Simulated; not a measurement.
# Ge5Si, PBE: a self-consistent calculation at fixed positions

Program: an electronic-structure code (development build), plane waves with its own PAW datasets. The cell is a known structure type with other elements put in, then strained and with its atoms displaced. It was generated, and needn't be a real material.

## Input

Lengths are in Å, energies in eV and positions fractional. Keys for the starting density, mixing and convergence are left out.

```yaml
crystal:
  lattice:
    - [5.25831, -0.002837, -0.008922]
    - [-2.631612, 4.618475, -0.002357]
    - [-0.006889, -0.006079, 4.14684]
  atoms:
    - { symbol: Ge, position: [0.31643, 0.672603, 0.009522] }
    - { symbol: Ge, position: [0.66762, 0.341329, 0.010901] }
    - { symbol: Ge, position: [0.505225, 0.017405, 0.506725] }
    - { symbol: Ge, position: [0.520729, 0.49297, 0.503551] }
    - { symbol: Ge, position: [0.996177, 0.503598, 0.515621] }
    - { symbol: Si, position: [0.989421, 0.012966, 0.007608] }
kpoints:
  mp_grid: { grid: [4, 4, 4], shift: [0.0, 0.5, 0.0] }
magnetization:
  spin_polarized: false
scf:
  occupations: { method: fermi_dirac }
  lower_state_search: "off"
hamiltonian:
  pseudopotentials: { kind: paw }
  xc: pbe
basis:
  ecutwfc: 420
```

## Result

- Free energy: -22105.0319 eV per cell, -3684.1720 eV per atom (its zero depends on the PAW datasets)
- Energy extrapolated to zero smearing: -22104.9824 eV per cell
- Valence electrons: 74
- k-points at the start of the run: 32
- Spin: not polarised

Electrons near each atom are the smooth valence density's integral over a sphere (radii in Å: Ge 1.40, Si 1.40). The spheres may overlap, only waves up to 11 Å⁻¹ are summed, and the values aren't ionic charges.

| Atom | Electrons |
|---|---|
| Ge 1 | 13.13 |
| Ge 2 | 13.29 |
| Ge 3 | 13.24 |
| Ge 4 | 13.27 |
| Ge 5 | 13.31 |
| Si 6 | 2.75 |

Long-wave Fourier components of the smooth valence density, as its integral over the cell times exp(-iG·r), in electrons:

| h k l | d, Å | Re | Im |
|---|---|---|---|
| 0 1 0 | 4.617 | -21.2 | -1.21 |
| 1 -1 0 | 4.572 | -22.1 | -4.30 |
| 1 0 0 | 4.567 | -19.7 | 1.81 |
| 0 0 1 | 4.147 | -9.27 | 0.29 |
| 0 1 -1 | 3.090 | 1.04 | 1.81 |
| 0 1 1 | 3.081 | 0.99 | 1.45 |
| 1 0 -1 | 3.077 | 2.01 | -3.05 |
| 1 -1 -1 | 3.074 | 0.34 | 2.61 |
| 1 -1 1 | 3.069 | 0.31 | 1.54 |
| 1 0 1 | 3.063 | 1.97 | -1.35 |
| 1 -2 0 | 2.658 | 9.76 | 3.53 |
| 1 1 0 | 2.655 | 9.64 | 0.59 |
| 2 -1 0 | 2.629 | 9.63 | 5.11 |
| 0 2 0 | 2.308 | 16.5 | -0.76 |

This state isn't known to be the ground state.
